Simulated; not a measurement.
# Cu3SbSe4, ωPBEh: a self-consistent calculation at fixed positions

Program: an electronic-structure code (development build), plane waves with its own PAW datasets. The cell is strained, with displaced atoms. It was generated, and needn't be a real material.

## Input

Lengths are in Å, energies in eV and positions fractional. Keys for the starting density, mixing and convergence are left out.

```yaml
crystal:
  lattice:
    - [-0.004124, 5.601514, 0.033178]
    - [5.643721, -0.004124, 0.045473]
    - [2.774494, 2.765639, -5.568444]
  atoms:
    - { symbol: Cu, position: [0.481874, 0.489468, 0.992523] }
    - { symbol: Sb, position: [0.01297, 0.003359, 0.00075] }
    - { symbol: Se, position: [0.585982, 0.599572, 0.254644] }
    - { symbol: Se, position: [0.413592, 0.899457, 0.723498] }
    - { symbol: Se, position: [0.123184, 0.139769, 0.253564] }
    - { symbol: Se, position: [0.871515, 0.377865, 0.729462] }
    - { symbol: Cu, position: [0.748781, 0.250796, 0.499295] }
    - { symbol: Cu, position: [0.259726, 0.756001, 0.511965] }
kpoints:
  mp_grid: { grid: [2, 2, 2], shift: [0, 0, 0] }
magnetization:
  spin_polarized: false
scf:
  occupations: { method: fermi_dirac }
hamiltonian:
  pseudopotentials: { kind: paw }
  xc: wpbeh
basis:
  ecutwfc: 420
```

## Result

The hybrid ran on the mesh above. Its free energy and density were then corrected to a 4×4×3 mesh, by adding the change that a PBE run showed between the two meshes.

- Free energy: -48241.2323 eV per cell, -6030.1540 eV per atom (its zero depends on the PAW datasets)
- Valence electrons: 136
- k-points at the start of the run: 8
- Spin: not polarised

Electrons near each atom are the smooth valence density's integral over a sphere (radii in Å: Cu 1.40, Sb 1.40, Se 1.40). The spheres may overlap, only waves up to 11 Å⁻¹ are summed, and the values aren't ionic charges.

| Atom | Electrons |
|---|---|
| Cu 1 | 18.68 |
| Sb 2 | 13.08 |
| Se 3 | 15.06 |
| Se 4 | 15.23 |
| Se 5 | 15.23 |
| Se 6 | 15.16 |
| Cu 7 | 18.87 |
| Cu 8 | 18.59 |

Long-wave Fourier components of the smooth valence density, as its integral over the cell times exp(-iG·r), in electrons:

| h k l | d, Å | Re | Im |
|---|---|---|---|
| 0 0 1 | 5.607 | -9.89 | 1.71 |
| 0 1 0 | 5.074 | -5.82 | -5.34 |
| 1 0 0 | 5.035 | -10.6 | -2.57 |
| 0 1 1 | 5.008 | -8.54 | 1.24 |
| 1 0 1 | 4.987 | -7.05 | -4.18 |
| 1 -1 0 | 3.979 | -5.83 | 3.31 |
| 1 1 1 | 3.972 | -5.46 | 0.67 |
| 1 1 0 | 3.272 | 53.8 | -43.7 |
| 1 -1 1 | 3.249 | 58.9 | -45.8 |
| 1 -1 -1 | 3.240 | 55.8 | 45.4 |
| 1 1 2 | 3.212 | 48.7 | 43.7 |
| 0 1 -1 | 3.140 | -4.72 | -3.36 |
| 1 0 -1 | 3.126 | -1.03 | -1.57 |
| 0 1 2 | 3.093 | -1.65 | -0.69 |

This state isn't known to be the ground state.
